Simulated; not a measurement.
# Ge2Lu2Au2, PBE0: a self-consistent calculation at fixed positions

Program: an electronic-structure code (development build), plane waves with its own PAW datasets. The cell is strained, with displaced atoms. It was generated, and needn't be a real material.

## Input

Lengths are in Å, energies in eV and positions fractional. Keys for the starting density, mixing and convergence are left out.

```yaml
crystal:
  lattice:
    - [4.353934, 0.017394, 0.055456]
    - [-2.161903, 3.696314, -0.023902]
    - [0.090121, 0.007179, 6.928035]
  atoms:
    - { symbol: Ge, position: [0.32111, 0.671593, 0.308199] }
    - { symbol: Ge, position: [0.712405, 0.341891, 0.812876] }
    - { symbol: Lu, position: [0.013117, 0.00543, 0.960943] }
    - { symbol: Lu, position: [0.008363, 0.028865, 0.464916] }
    - { symbol: Au, position: [0.37283, 0.709253, 0.683076] }
    - { symbol: Au, position: [0.59436, 0.260884, 0.203113] }
kpoints:
  mp_grid: { grid: [3, 3, 2], shift: [0, 0, 0] }
magnetization:
  spin_polarized: false
scf:
  occupations: { method: fermi_dirac }
hamiltonian:
  pseudopotentials: { kind: paw }
  xc: pbe0
basis:
  ecutwfc: 420
```

## Result

The hybrid ran on the mesh above. Its free energy and density were then corrected to a 5×5×3 mesh, by adding the change that a PBE run showed between the two meshes.

- Free energy: -64353.6593 eV per cell, -10725.6099 eV per atom (its zero depends on the PAW datasets)
- Valence electrons: 116
- k-points at the start of the run: 10
- Spin: not polarised

Electrons near each atom are the smooth valence density's integral over a sphere (radii in Å: Ge 1.40, Lu 1.40, Au 1.40). The spheres may overlap, only waves up to 11 Å⁻¹ are summed, and the values aren't ionic charges.

| Atom | Electrons |
|---|---|
| Ge 1 | 13.50 |
| Ge 2 | 13.35 |
| Lu 3 | 22.99 |
| Lu 4 | 23.04 |
| Au 5 | 18.18 |
| Au 6 | 18.20 |

Long-wave Fourier components of the smooth valence density, as the integral over the cell of the density times exp(-iG·r), in electrons:

| h k l | d, Å | Re | Im |
|---|---|---|---|
| 0 0 1 | 6.926 | -1.82 | -0.34 |
| 1 0 0 | 3.766 | 10.0 | -4.04 |
| 1 -1 0 | 3.740 | 10.3 | 2.30 |
| 0 1 0 | 3.705 | 22.5 | -4.08 |
| 0 0 2 | 3.463 | -1.70 | 14.2 |
| 1 0 1 | 3.341 | -1.53 | 16.9 |
| 1 -1 1 | 3.320 | -4.89 | -16.9 |
| 1 0 -1 | 3.277 | 3.73 | 8.04 |
| 0 1 1 | 3.269 | -6.69 | -14.8 |
| 0 1 -1 | 3.264 | 8.31 | -10.3 |
| 1 -1 -1 | 3.262 | 5.31 | -16.2 |
| 1 0 2 | 2.579 | 41.5 | 18.0 |
| 1 -1 2 | 2.568 | 44.2 | 14.6 |
| 0 1 2 | 2.532 | 39.0 | 7.99 |

This state isn't known to be the ground state.
